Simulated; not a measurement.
# Cu6Se6, a composed functional: a self-consistent calculation at fixed positions

Program: an electronic-structure code (development build), plane waves with its own PAW datasets. The cell matches entry 2106769 of the Crystallography Open Database, at 1.026 times its volume per atom.

## Input

Lengths are in Å, energies in eV and positions fractional. Keys for the starting density, mixing and convergence are left out.

```yaml
crystal:
  lattice:
    - [3.73762325, 0.0, 0.0]
    - [-1.86881163, 3.23687654, 0.0]
    - [0.0, 0.0, 12.14878837]
  atoms:
    - { symbol: Cu, position: [0.3333, 0.6667, 0.75] }
    - { symbol: Cu, position: [0.6666, 0.3333, 0.25] }
    - { symbol: Se, position: [0.0, 0.0, 0.112] }
    - { symbol: Se, position: [0.0, 0.0, 0.612] }
    - { symbol: Se, position: [0.0, 0.0, 0.388] }
    - { symbol: Se, position: [0.0, 0.0, 0.888] }
    - { symbol: Se, position: [0.3333, 0.6667, 0.25] }
    - { symbol: Se, position: [0.6666, 0.3333, 0.75] }
    - { symbol: Cu, position: [0.3333, 0.6667, 0.032] }
    - { symbol: Cu, position: [0.6666, 0.3333, 0.532] }
    - { symbol: Cu, position: [0.3333, 0.6667, 0.468] }
    - { symbol: Cu, position: [0.6667, 0.3334, 0.968] }
kpoints:
  mp_grid: { grid: [6, 6, 2], shift: [0.0, 0.0, 0.5] }
magnetization:
  spin_polarized: false
scf:
  occupations: { method: fermi_dirac }
  lower_state_search: "off"
hamiltonian:
  pseudopotentials: { kind: paw }
  xc: { exchange: r2scan, correlation: pbe }
basis:
  ecutwfc: 500
```

## Result

- Free energy: -72637.8606 eV per cell, -6053.1550 eV per atom (its zero depends on the PAW datasets)
- Energy extrapolated to zero smearing: -72637.7639 eV per cell
- Valence electrons: 210
- k-points at the start of the run: 36
- Spin: not polarised

Electrons near each atom are the smooth valence density's integral over a sphere (radii in Å: Cu 1.40, Se 1.40). The spheres may overlap, only waves up to 11 Å⁻¹ are summed, and the values aren't ionic charges.

| Atom | Electrons |
|---|---|
| Cu 1 | 19.57 |
| Cu 2 | 19.57 |
| Se 3 | 15.45 |
| Se 4 | 15.45 |
| Se 5 | 15.45 |
| Se 6 | 15.45 |
| Se 7 | 15.88 |
| Se 8 | 15.88 |
| Cu 9 | 19.23 |
| Cu 10 | 19.23 |
| Cu 11 | 19.23 |
| Cu 12 | 19.23 |

Long-wave Fourier components of the smooth valence density, as its integral over the cell times exp(-iG·r), in electrons:

| h k l | d, Å | Re | Im |
|---|---|---|---|
| 0 0 2 | 6.074 | 10.3 | 0.00 |
| 1 -1 0 | 3.237 | -11.0 | -0.02 |
| 1 0 0 | 3.237 | -11.0 | -0.01 |
| 0 1 0 | 3.237 | -11.0 | 0.00 |
| 1 -1 1 | 3.128 | 3.90 | 0.00 |
| 1 -1 -1 | 3.128 | -3.90 | 0.00 |
| 1 0 1 | 3.128 | -3.89 | 0.00 |
| 1 0 -1 | 3.128 | 3.91 | 0.00 |
| 0 1 1 | 3.128 | 3.89 | 0.00 |
| 0 1 -1 | 3.128 | -3.91 | 0.01 |
| 0 0 4 | 3.037 | 50.5 | 0.00 |
| 1 -1 2 | 2.857 | 5.40 | 0.00 |
| 1 -1 -2 | 2.857 | 5.40 | 0.00 |
| 1 0 2 | 2.857 | 5.41 | 0.01 |

This state isn't known to be the ground state.
